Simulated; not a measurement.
# Cs2Zr2Tb2Se6, r2SCAN: a self-consistent calculation at fixed positions

Program: an electronic-structure code (development build), plane waves with its own PAW datasets. The cell is a known structure type with other elements put in, at an estimated volume. It was generated, and needn't be a real material.

## Input

Lengths are in Å, energies in eV and positions fractional. Keys for the starting density, mixing and convergence are left out.

```yaml
crystal:
  lattice:
    - [3.97985359, 0.0, 0.0]
    - [1.98992679, -8.0764609, 0.0]
    - [0.0, 0.0, -10.41614138]
  atoms:
    - { symbol: Cs, position: [0.74457, 0.51086, 0.75] }
    - { symbol: Cs, position: [0.25543, 0.48914, 0.25] }
    - { symbol: Zr, position: [0.0, 0.0, 0.0] }
    - { symbol: Zr, position: [0.0, 0.0, 0.5] }
    - { symbol: Tb, position: [0.46521, 0.06958, 0.75] }
    - { symbol: Tb, position: [0.53479, 0.93042, 0.25] }
    - { symbol: Se, position: [0.38538, 0.22924, 0.9511] }
    - { symbol: Se, position: [0.61462, 0.77076, 0.4511] }
    - { symbol: Se, position: [0.61462, 0.77076, 0.0489] }
    - { symbol: Se, position: [0.38538, 0.22924, 0.5489] }
    - { symbol: Se, position: [0.05833, 0.88334, 0.75] }
    - { symbol: Se, position: [0.94167, 0.11666, 0.25] }
kpoints:
  mp_grid: { grid: [5, 3, 2], shift: [0.5, 0.0, 0.0] }
magnetization:
  spin_polarized: false
scf:
  occupations: { method: fermi_dirac }
  lower_state_search: standard
hamiltonian:
  pseudopotentials: { kind: paw }
  xc: r2scan
basis:
  ecutwfc: 500
```

## Result

- Free energy: -72548.9123 eV per cell, -6045.7427 eV per atom (its zero depends on the PAW datasets)
- Energy extrapolated to zero smearing: -72548.7106 eV per cell
- Valence electrons: 176
- k-points at the start of the run: 16 (the crystal's symmetry wasn't imposed)
- Spin: not polarised

Electrons near each atom are the smooth valence density's integral over a sphere (radii in Å: Cs 1.40, Zr 1.40, Tb 1.40, Se 1.40). The spheres may overlap, only waves up to 11 Å⁻¹ are summed, and the values aren't ionic charges.

| Atom | Electrons |
|---|---|
| Cs 1 | 6.71 |
| Cs 2 | 6.71 |
| Zr 3 | 9.99 |
| Zr 4 | 9.99 |
| Tb 5 | 17.42 |
| Tb 6 | 17.42 |
| Se 7 | 15.29 |
| Se 8 | 15.29 |
| Se 9 | 15.29 |
| Se 10 | 15.29 |
| Se 11 | 15.45 |
| Se 12 | 15.45 |

Long-wave Fourier components of the smooth valence density, as its integral over the cell times exp(-iG·r), in electrons:

| h k l | d, Å | Re | Im |
|---|---|---|---|
| 0 1 0 | 8.076 | 68.3 | 0.00 |
| 0 1 1 | 6.383 | 11.1 | 0.00 |
| 0 1 -1 | 6.383 | -11.1 | 0.00 |
| 0 0 2 | 5.208 | -7.24 | 0.00 |
| 0 1 2 | 4.377 | -14.0 | 0.00 |
| 0 1 -2 | 4.377 | -14.0 | 0.00 |
| 0 2 0 | 4.038 | -3.97 | 0.00 |
| 1 0 0 | 3.864 | -26.6 | 0.00 |
| 1 1 0 | 3.864 | -26.6 | 0.00 |
| 0 2 1 | 3.765 | 1.12 | 0.00 |
| 0 2 -1 | 3.765 | -1.12 | 0.00 |
| 1 0 1 | 3.623 | 16.0 | 0.00 |
| 1 0 -1 | 3.623 | -16.0 | 0.00 |
| 1 1 1 | 3.623 | -16.0 | 0.00 |

This state isn't known to be the ground state.
